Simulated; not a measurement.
# Ba2MnZrF6, r2SCAN: a self-consistent calculation at fixed positions

Program: an electronic-structure code (development build), plane waves with its own PAW datasets. The cell is a known structure type with other elements put in, then strained and with its atoms displaced. It was generated, and needn't be a real material.

## Input

Lengths are in Å, energies in eV and positions fractional. Keys for the starting density, mixing and convergence are left out.

```yaml
crystal:
  lattice:
    - [-0.024812, 4.400612, 4.411227]
    - [4.389921, 0.000699, 4.385717]
    - [4.398182, 4.383362, -0.007562]
  atoms:
    - { symbol: Ba, position: [0.234749, 0.268418, 0.250527], spin: 0.0 }
    - { symbol: Ba, position: [0.740691, 0.762904, 0.740693], spin: 0.0 }
    - { symbol: Mn, position: [0.487344, 0.522336, 0.500735], spin: 4.5 }
    - { symbol: Zr, position: [0.998922, 0.00916, 0.00857], spin: 0.0 }
    - { symbol: F, position: [0.755333, 0.263459, 0.256594], spin: 0.0 }
    - { symbol: F, position: [0.277528, 0.732657, 0.285131], spin: 0.0 }
    - { symbol: F, position: [0.272244, 0.750603, 0.751064], spin: 0.0 }
    - { symbol: F, position: [0.724288, 0.274964, 0.751352], spin: 0.0 }
    - { symbol: F, position: [0.270011, 0.196257, 0.7652], spin: 0.0 }
    - { symbol: F, position: [0.755739, 0.765319, 0.258764], spin: 0.0 }
kpoints:
  mp_grid: { grid: [4, 4, 4], shift: [0.0, 0.5, 0.5] }
magnetization:
  spin_polarized: true
scf:
  occupations: { method: gaussian, width: 0.0764 }
hamiltonian:
  pseudopotentials: { kind: paw }
  xc: r2scan
basis:
  ecutwfc: 500
```

## Result

- Free energy: -24896.0705 eV per cell, -2489.6071 eV per atom (its zero depends on the PAW datasets)
- Energy extrapolated to zero smearing: -24896.0646 eV per cell
- Valence electrons: 89
- k-points at the start of the run: 32
- Spin: collinear
- Total spin moment of the cell: about 1.6 μB

Electrons near each atom are the smooth valence density's integral over a sphere (radii in Å: Ba 1.40, Mn 1.40, Zr 1.40, F 0.96). The spheres may overlap, only waves up to 11 Å⁻¹ are summed, and the values aren't ionic charges. The spin moments are the program's own, from other spheres that don't overlap.

| Atom | Electrons | Spin moment, μB |
|---|---|---|
| Ba 1 | 7.35 | -0.13 |
| Ba 2 | 7.35 | -0.11 |
| Mn 3 | 14.35 | 3.69 |
| Zr 4 | 10.35 | -0.70 |
| F 5 | 6.74 | -0.02 |
| F 6 | 6.77 | 0.02 |
| F 7 | 6.74 | 0.00 |
| F 8 | 6.73 | -0.01 |
| F 9 | 6.77 | -0.03 |
| F 10 | 6.75 | -0.02 |

Long-wave Fourier components of the smooth valence density, as its integral over the cell times exp(-iG·r), in electrons:

| h k l | d, Å | Re | Im |
|---|---|---|---|
| 1 0 0 | 5.107 | -6.79 | -0.82 |
| 0 0 1 | 5.080 | -5.48 | -0.27 |
| 1 1 1 | 5.069 | -3.29 | 0.08 |
| 0 1 0 | 5.067 | -3.35 | 1.71 |
| 0 1 1 | 4.406 | 21.4 | -2.23 |
| 1 1 0 | 4.402 | 21.9 | -3.43 |
| 1 0 1 | 4.392 | 22.2 | -2.59 |
| 1 0 -1 | 3.126 | 13.0 | 3.64 |
| 1 -1 0 | 3.116 | 12.6 | 2.11 |
| 2 1 1 | 3.115 | 13.4 | 0.34 |
| 1 1 2 | 3.105 | 13.4 | 2.08 |
| 0 1 -1 | 3.103 | 13.5 | -5.71 |
| 1 2 1 | 3.103 | 13.3 | -4.36 |
| 1 -1 -1 | 2.665 | -7.78 | -1.51 |

This state isn't known to be the ground state.
